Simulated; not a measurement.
# Bi2Be2Br2S4, PBEsol with spin-orbit coupling: a self-consistent calculation at fixed positions

Program: an electronic-structure code (development build), plane waves with its own PAW datasets. The cell is a known structure type with other elements put in, at an estimated volume. It was generated, and needn't be a real material.

## Input

Lengths are in Å, energies in eV and positions fractional. Keys for the starting density, mixing and convergence are left out.

```yaml
crystal:
  lattice:
    - [0.0, 3.880146, 0.0]
    - [6.275256, -1.940073, 0.0]
    - [0.173088, 0.0, -9.267407]
  atoms:
    - { symbol: Bi, position: [0.28313, 0.56626, 0.30409] }
    - { symbol: Bi, position: [0.71687, 0.43374, 0.69591] }
    - { symbol: Be, position: [0.0, 0.0, 0.5] }
    - { symbol: Be, position: [0.0, 0.0, 0.0] }
    - { symbol: Br, position: [0.63792, 0.27584, 0.0724] }
    - { symbol: Br, position: [0.36208, 0.72416, 0.9276] }
    - { symbol: S, position: [0.9196, 0.8392, 0.2559] }
    - { symbol: S, position: [0.0804, 0.1608, 0.7441] }
    - { symbol: S, position: [0.3567, 0.7134, 0.5534] }
    - { symbol: S, position: [0.6433, 0.2866, 0.4466] }
kpoints:
  mp_grid: { grid: [5, 3, 2], shift: [0.0, 0.0, 0.5] }
magnetization:
  noncollinear: true
  spin_orbit: true
scf:
  occupations: { method: gaussian, width: 0.0192 }
hamiltonian:
  pseudopotentials: { kind: paw_fr }
  xc: pbesol
basis:
  ecutwfc: 420
```

## Result

- Free energy: -33763.1219 eV per cell, -3376.3122 eV per atom (its zero depends on the PAW datasets)
- Energy extrapolated to zero smearing: -33763.1219 eV per cell
- Valence electrons: 72
- k-points at the start of the run: 15
- Spin: spinor wavefunctions, with every site's spin moment under 0.01 μB

Electrons near each atom are the smooth valence density's integral over a sphere (radii in Å: Bi 1.40, Be 1.31, Br 1.40, S 1.32). The spheres may overlap, only waves up to 11 Å⁻¹ are summed, and the values aren't ionic charges.

| Atom | Electrons |
|---|---|
| Bi 1 | 12.81 |
| Bi 2 | 12.81 |
| Be 3 | 1.19 |
| Be 4 | 1.14 |
| Br 5 | 6.01 |
| Br 6 | 6.01 |
| S 7 | 5.27 |
| S 8 | 5.27 |
| S 9 | 5.28 |
| S 10 | 5.28 |

Long-wave Fourier components of the smooth valence density, as its integral over the cell times exp(-iG·r), in electrons:

| h k l | d, Å | Re | Im |
|---|---|---|---|
| 0 0 1 | 9.267 | -8.51 | 0.00 |
| 0 1 0 | 6.274 | -19.0 | 0.00 |
| 0 1 1 | 5.241 | 16.5 | 0.00 |
| 0 1 -1 | 5.151 | -1.78 | 0.00 |
| 0 0 2 | 4.634 | -11.0 | 0.00 |
| 0 1 2 | 3.761 | 1.93 | 0.00 |
| 1 0 0 | 3.707 | -5.93 | 0.00 |
| 1 -1 0 | 3.707 | -5.93 | 0.00 |
| 0 1 -2 | 3.695 | 16.2 | 0.00 |
| 1 0 1 | 3.448 | -8.80 | 0.00 |
| 1 -1 -1 | 3.448 | -8.80 | 0.00 |
| 1 0 -1 | 3.435 | 9.96 | 0.00 |
| 1 -1 1 | 3.435 | 9.96 | 0.00 |
| 0 2 0 | 3.137 | -1.41 | 0.00 |

This state isn't known to be the ground state.
